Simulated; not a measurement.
# Bi4Br4S4, a composed functional: a self-consistent calculation at fixed positions

Program: an electronic-structure code (development build), plane waves with its own PAW datasets. The cell is a known structure type with other elements put in, at an estimated volume. It was generated, and needn't be a real material.

## Input

Lengths are in Å, energies in eV and positions fractional. Keys for the starting density, mixing and convergence are left out.

```yaml
crystal:
  lattice:
    - [8.075955, 0.0, 0.0]
    - [0.0, 9.689237, 0.0]
    - [0.0, 0.0, 3.952063]
  atoms:
    - { symbol: Bi, position: [0.13, 0.127, 0.25] }
    - { symbol: Bi, position: [0.87, 0.873, 0.75] }
    - { symbol: Bi, position: [0.63, 0.373, 0.25] }
    - { symbol: Bi, position: [0.37, 0.627, 0.75] }
    - { symbol: Br, position: [0.48, 0.82, 0.25] }
    - { symbol: Br, position: [0.52, 0.18, 0.75] }
    - { symbol: Br, position: [0.98, 0.68, 0.25] }
    - { symbol: Br, position: [0.02, 0.32, 0.75] }
    - { symbol: S, position: [0.825, 0.04, 0.25] }
    - { symbol: S, position: [0.175, 0.96, 0.75] }
    - { symbol: S, position: [0.325, 0.46, 0.25] }
    - { symbol: S, position: [0.675, 0.54, 0.75] }
kpoints:
  mp_grid: { grid: [3, 2, 5], shift: [0.5, 0.0, 0.5] }
magnetization:
  spin_polarized: false
scf:
  occupations: { method: fermi_dirac, width: 0.0556 }
  lower_state_search: "off"
hamiltonian:
  pseudopotentials: { kind: paw }
  xc:
    exchange: { pbe: { weight: 1.0, kappa: 1.25, mu: 0.1453 } }
    correlation: pbesol
basis:
  ecutwfc: 420
```

## Result

- Free energy: -63721.1257 eV per cell, -5310.0938 eV per atom (its zero depends on the PAW datasets)
- Energy extrapolated to zero smearing: -63721.1257 eV per cell
- Valence electrons: 112
- k-points at the start of the run: 12
- Spin: not polarised

Electrons near each atom are the smooth valence density's integral over a sphere (radii in Å: Bi 1.40, Br 1.40, S 1.32). The spheres may overlap, only waves up to 11 Å⁻¹ are summed, and the values aren't ionic charges.

| Atom | Electrons |
|---|---|
| Bi 1 | 12.77 |
| Bi 2 | 12.77 |
| Bi 3 | 12.77 |
| Bi 4 | 12.77 |
| Br 5 | 6.09 |
| Br 6 | 6.09 |
| Br 7 | 6.09 |
| Br 8 | 6.09 |
| S 9 | 5.38 |
| S 10 | 5.38 |
| S 11 | 5.38 |
| S 12 | 5.38 |

Long-wave Fourier components of the smooth valence density, as its integral over the cell times exp(-iG·r), in electrons:

| h k l | d, Å | Re | Im |
|---|---|---|---|
| 1 1 0 | 6.204 | 22.9 | 0.00 |
| 1 -1 0 | 6.204 | 22.9 | 0.00 |
| 0 2 0 | 4.845 | 1.42 | 0.00 |
| 1 2 0 | 4.154 | -21.4 | 0.00 |
| 1 -2 0 | 4.154 | 21.4 | 0.00 |
| 2 0 0 | 4.038 | 5.25 | 0.00 |
| 2 1 0 | 3.727 | -28.0 | 0.00 |
| 2 -1 0 | 3.727 | 28.0 | 0.00 |
| 0 1 1 | 3.659 | -16.2 | 0.00 |
| 0 1 -1 | 3.659 | 16.2 | 0.00 |
| 1 1 1 | 3.333 | -7.68 | 0.00 |
| 1 1 -1 | 3.333 | 7.68 | 0.00 |
| 1 -1 1 | 3.333 | -7.68 | 0.00 |
| 1 -1 -1 | 3.333 | 7.68 | 0.00 |

This state isn't known to be the ground state.
